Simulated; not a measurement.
# Ga9N8, PBE: a self-consistent calculation at fixed positions

Program: an electronic-structure code (development build), plane waves with its own PAW datasets. The cell is a slab in vacuum. It was generated, and needn't be a real material.

## Input

Lengths are in Å, energies in eV and positions fractional. Keys for the starting density, mixing and convergence are left out.

```yaml
crystal:
  lattice:
    - [9.80631832, 0.0, 0.0]
    - [-4.90315916, 8.49252079, 0.0]
    - [0.0, 0.0, 12.0]
  atoms:
    - { symbol: Ga, position: [0.996154845, 0.998077423, 0.5], spin: 0.3333 }
    - { symbol: Ga, position: [0.0, 0.333333333, 0.5] }
    - { symbol: Ga, position: [0.0, 0.666666667, 0.5] }
    - { symbol: Ga, position: [0.333333333, 0.0, 0.5] }
    - { symbol: Ga, position: [0.333333333, 0.333333333, 0.5] }
    - { symbol: Ga, position: [0.333333333, 0.666666667, 0.5] }
    - { symbol: Ga, position: [0.668589244, 0.998077423, 0.5], spin: 0.3333 }
    - { symbol: Ga, position: [0.666666667, 0.333333333, 0.5] }
    - { symbol: Ga, position: [0.668589244, 0.670511822, 0.5], spin: 0.3333 }
    - { symbol: "N", position: [0.111111111, 0.222222222, 0.5] }
    - { symbol: "N", position: [0.111111111, 0.555555556, 0.5] }
    - { symbol: "N", position: [0.111111111, 0.888888889, 0.5] }
    - { symbol: "N", position: [0.444444444, 0.222222222, 0.5] }
    - { symbol: "N", position: [0.444444444, 0.555555556, 0.5] }
    - { symbol: "N", position: [0.444444444, 0.888888889, 0.5] }
    - { symbol: "N", position: [0.777777778, 0.222222222, 0.5] }
    - { symbol: "N", position: [0.777777778, 0.555555556, 0.5] }
kpoints:
  mp_grid: { grid: [2, 2, 1], shift: [0.0, 0.0, 0.0] }
magnetization:
  spin_polarized: true
scf:
  occupations: { method: fermi_dirac, width: 0.0787 }
hamiltonian:
  pseudopotentials: { kind: paw }
  xc: pbe
basis:
  ecutwfc: 420
```

## Result

- Free energy: -37118.1221 eV per cell, -2183.4189 eV per atom (its zero depends on the PAW datasets)
- Energy extrapolated to zero smearing: -37118.0845 eV per cell
- Valence electrons: 157
- k-points at the start of the run: 2
- Spin: collinear, with every site's spin moment under 0.01 μB

Electrons near each atom are the smooth valence density's integral over a sphere (radii in Å: Ga 1.40, N 1.02). The spheres may overlap, only waves up to 11 Å⁻¹ are summed, and the values aren't ionic charges.

| Atom | Electrons |
|---|---|
| Ga 1 | 12.27 |
| Ga 2 | 12.71 |
| Ga 3 | 12.71 |
| Ga 4 | 12.70 |
| Ga 5 | 12.70 |
| Ga 6 | 12.71 |
| Ga 7 | 12.27 |
| Ga 8 | 12.70 |
| Ga 9 | 12.27 |
| N 10 | 4.91 |
| N 11 | 4.93 |
| N 12 | 4.91 |
| N 13 | 4.93 |
| N 14 | 4.91 |
| N 15 | 4.91 |
| N 16 | 4.91 |
| N 17 | 4.91 |

Long-wave Fourier components of the smooth valence density, as its integral over the cell times exp(-iG·r), in electrons:

| h k l | d, Å | Re | Im |
|---|---|---|---|
| 0 0 1 | 12.000 | -153 | 0.00 |
| 1 0 0 | 8.492 | -0.59 | -4.32 |
| 1 -1 0 | 8.492 | -3.45 | -2.67 |
| 0 1 0 | 8.492 | -3.45 | -2.67 |
| 1 0 1 | 6.932 | 0.57 | 4.20 |
| 1 0 -1 | 6.932 | 0.57 | 4.20 |
| 1 -1 1 | 6.932 | 3.35 | 2.59 |
| 1 -1 -1 | 6.932 | 3.35 | 2.59 |
| 0 1 1 | 6.932 | 3.35 | 2.59 |
| 0 1 -1 | 6.932 | 3.35 | 2.59 |
| 0 0 2 | 6.000 | 141 | 0.00 |
| 2 -1 0 | 4.903 | 1.87 | -3.24 |
| 1 1 0 | 4.903 | 1.87 | -3.24 |
| 1 -2 0 | 4.903 | -3.74 | 0.00 |

This state isn't known to be the ground state.
